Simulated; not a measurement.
# SnSe4Cu2ZnPd, a composed functional +U: a self-consistent calculation at fixed positions

Program: an electronic-structure code (development build), plane waves with its own PAW datasets. The cell is a crystal's, with a point defect. It was generated, and needn't be a real material.

## Input

Lengths are in Å, energies in eV and positions fractional. Keys for the starting density, mixing and convergence are left out.

```yaml
crystal:
  lattice:
    - [-0.002442, 6.104985, 0.167228]
    - [5.77456, -0.002442, -0.055057]
    - [2.940929, 2.884611, -6.04982]
  atoms:
    - { symbol: Sn, position: [0.561676, 0.511373, 0.979342] }
    - { symbol: Se, position: [0.623566, 0.633149, 0.245545] }
    - { symbol: Se, position: [0.360713, 0.886552, 0.73994] }
    - { symbol: Se, position: [0.117211, 0.129195, 0.240195] }
    - { symbol: Se, position: [0.910144, 0.336414, 0.789927] }
    - { symbol: Cu, position: [0.778822, 0.238118, 0.49516] }
    - { symbol: Cu, position: [0.307824, 0.832787, 0.447288] }
    - { symbol: Zn, position: [0.985221, 0.008922, 0.9928] }
    - { symbol: Pd, position: [0.959034, 0.521633, 0.007892] }
kpoints:
  mp_grid: { grid: [3, 4, 3], shift: [0.0, 0.0, 0.0] }
magnetization:
  spin_polarized: false
scf:
  occupations: { method: fermi_dirac, width: 0.0153 }
  lower_state_search: "off"
hamiltonian:
  pseudopotentials: { kind: paw }
  xc: { exchange: rpw86, correlation: lyp }
  hubbard:
    projectors: all-electron-ortho-atomic
    sites: [{ species: Cu, l: d, u_eff: 4.44 }]
basis:
  ecutwfc: 420
```

## Result

- Free energy: -51750.2981 eV per cell, -5750.0331 eV per atom (its zero depends on the PAW datasets)
- Energy extrapolated to zero smearing: -51750.2979 eV per cell
- Valence electrons: 146
- k-points at the start of the run: 19
- Spin: not polarised

Electrons near each atom are the smooth valence density's integral over a sphere (radii in Å: Sn 1.40, Se 1.40, Cu 1.40, Zn 1.40, Pd 1.40). The spheres may overlap, only waves up to 11 Å⁻¹ are summed, and the values aren't ionic charges.

| Atom | Electrons |
|---|---|
| Sn 1 | 12.33 |
| Se 2 | 15.23 |
| Se 3 | 14.99 |
| Se 4 | 15.06 |
| Se 5 | 15.48 |
| Cu 6 | 18.23 |
| Cu 7 | 18.43 |
| Zn 8 | 11.67 |
| Pd 9 | 17.61 |

Eigenvalues of the Hubbard occupation matrices (for one spin):

- Cu 6 3d: 0.99 0.99 0.99 1.00 1.00
- Cu 7 3d: 0.98 0.99 0.99 0.99 1.00

Long-wave Fourier components of the smooth valence density, as its integral over the cell times exp(-iG·r), in electrons:

| h k l | d, Å | Re | Im |
|---|---|---|---|
| 0 0 1 | 6.098 | 8.09 | -5.49 |
| 1 0 0 | 5.578 | 15.2 | 7.30 |
| 1 0 1 | 5.339 | 20.2 | 12.1 |
| 0 1 1 | 5.256 | -20.4 | 1.74 |
| 0 1 0 | 5.182 | -2.65 | -2.50 |
| 1 -1 0 | 4.193 | -24.6 | -0.17 |
| 1 1 1 | 4.192 | -25.6 | 3.52 |
| 1 -1 -1 | 3.540 | 36.6 | 31.9 |
| 1 1 0 | 3.494 | 29.8 | -66.5 |
| 1 0 -1 | 3.471 | 20.1 | 5.70 |
| 1 1 2 | 3.417 | 37.1 | 40.4 |
| 1 -1 1 | 3.376 | 31.6 | -43.9 |
| 0 1 2 | 3.353 | -10.5 | -2.02 |
| 1 0 2 | 3.300 | 12.6 | 13.4 |

This state isn't known to be the ground state.
